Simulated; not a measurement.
# Sr2W2O8, a composed functional: a self-consistent calculation at fixed positions

Program: an electronic-structure code (development build), plane waves with its own PAW datasets. The cell is a known structure type with other elements put in, at an estimated volume. It was generated, and needn't be a real material.

## Input

Lengths are in Å, energies in eV and positions fractional. Keys for the starting density, mixing and convergence are left out.

```yaml
crystal:
  lattice:
    - [0.0, 5.42532186, 0.0]
    - [5.42532186, 0.0, 0.0]
    - [2.71266093, 2.71266093, -6.05017411]
  atoms:
    - { symbol: Sr, position: [0.875, 0.625, 0.75] }
    - { symbol: Sr, position: [0.125, 0.375, 0.25] }
    - { symbol: W, position: [0.375, 0.125, 0.75] }
    - { symbol: W, position: [0.625, 0.875, 0.25] }
    - { symbol: O, position: [0.1579, 0.2806, 0.9134] }
    - { symbol: O, position: [0.7806, 0.9287, 0.4134] }
    - { symbol: O, position: [0.4287, 0.806, 0.9134] }
    - { symbol: O, position: [0.306, 0.6579, 0.4134] }
    - { symbol: O, position: [0.8421, 0.7194, 0.0866] }
    - { symbol: O, position: [0.2194, 0.0713, 0.5866] }
    - { symbol: O, position: [0.5713, 0.194, 0.0866] }
    - { symbol: O, position: [0.694, 0.3421, 0.5866] }
kpoints:
  mp_grid: { grid: [4, 4, 3], shift: [0.0, 0.0, 0.5] }
magnetization:
  spin_polarized: false
scf:
  occupations: { method: fermi_dirac }
  lower_state_search: "off"
hamiltonian:
  pseudopotentials: { kind: paw }
  xc: { exchange: { slater: 0.83, rpbe: 0.17 }, correlation: lda }
basis:
  ecutwfc: 420
```

## Result

- Free energy: -31803.5534 eV per cell, -2650.2961 eV per atom (its zero depends on the PAW datasets)
- Energy extrapolated to zero smearing: -31803.5534 eV per cell
- Valence electrons: 96
- k-points at the start of the run: 26
- Spin: not polarised

Electrons near each atom are the smooth valence density's integral over a sphere (radii in Å: Sr 1.40, W 1.40, O 0.95). The spheres may overlap, only waves up to 11 Å⁻¹ are summed, and the values aren't ionic charges.

| Atom | Electrons |
|---|---|
| Sr 1 | 8.03 |
| Sr 2 | 8.03 |
| W 3 | 14.08 |
| W 4 | 14.08 |
| O 5 | 5.76 |
| O 6 | 5.76 |
| O 7 | 5.76 |
| O 8 | 5.76 |
| O 9 | 5.76 |
| O 10 | 5.76 |
| O 11 | 5.76 |
| O 12 | 5.76 |

Long-wave Fourier components of the smooth valence density, as its integral over the cell times exp(-iG·r), in electrons:

| h k l | d, Å | Re | Im |
|---|---|---|---|
| 0 1 0 | 4.950 | 10.3 | 0.00 |
| 0 1 1 | 4.950 | 10.3 | 0.00 |
| 1 0 0 | 4.950 | -10.3 | 0.00 |
| 1 0 1 | 4.950 | 10.3 | 0.00 |
| 1 1 0 | 3.240 | -26.6 | 0.00 |
| 1 1 2 | 3.240 | 26.6 | 0.00 |
| 1 -1 1 | 3.240 | 26.6 | 0.00 |
| 1 -1 -1 | 3.240 | -26.6 | 0.00 |
| 0 1 2 | 3.237 | -11.8 | 0.00 |
| 0 1 -1 | 3.237 | -11.8 | 0.00 |
| 1 0 2 | 3.237 | 11.8 | 0.00 |
| 1 0 -1 | 3.237 | -11.8 | 0.00 |
| 0 0 2 | 3.025 | -7.07 | 0.00 |
| 0 2 1 | 2.713 | 2.29 | 0.00 |

This state isn't known to be the ground state.
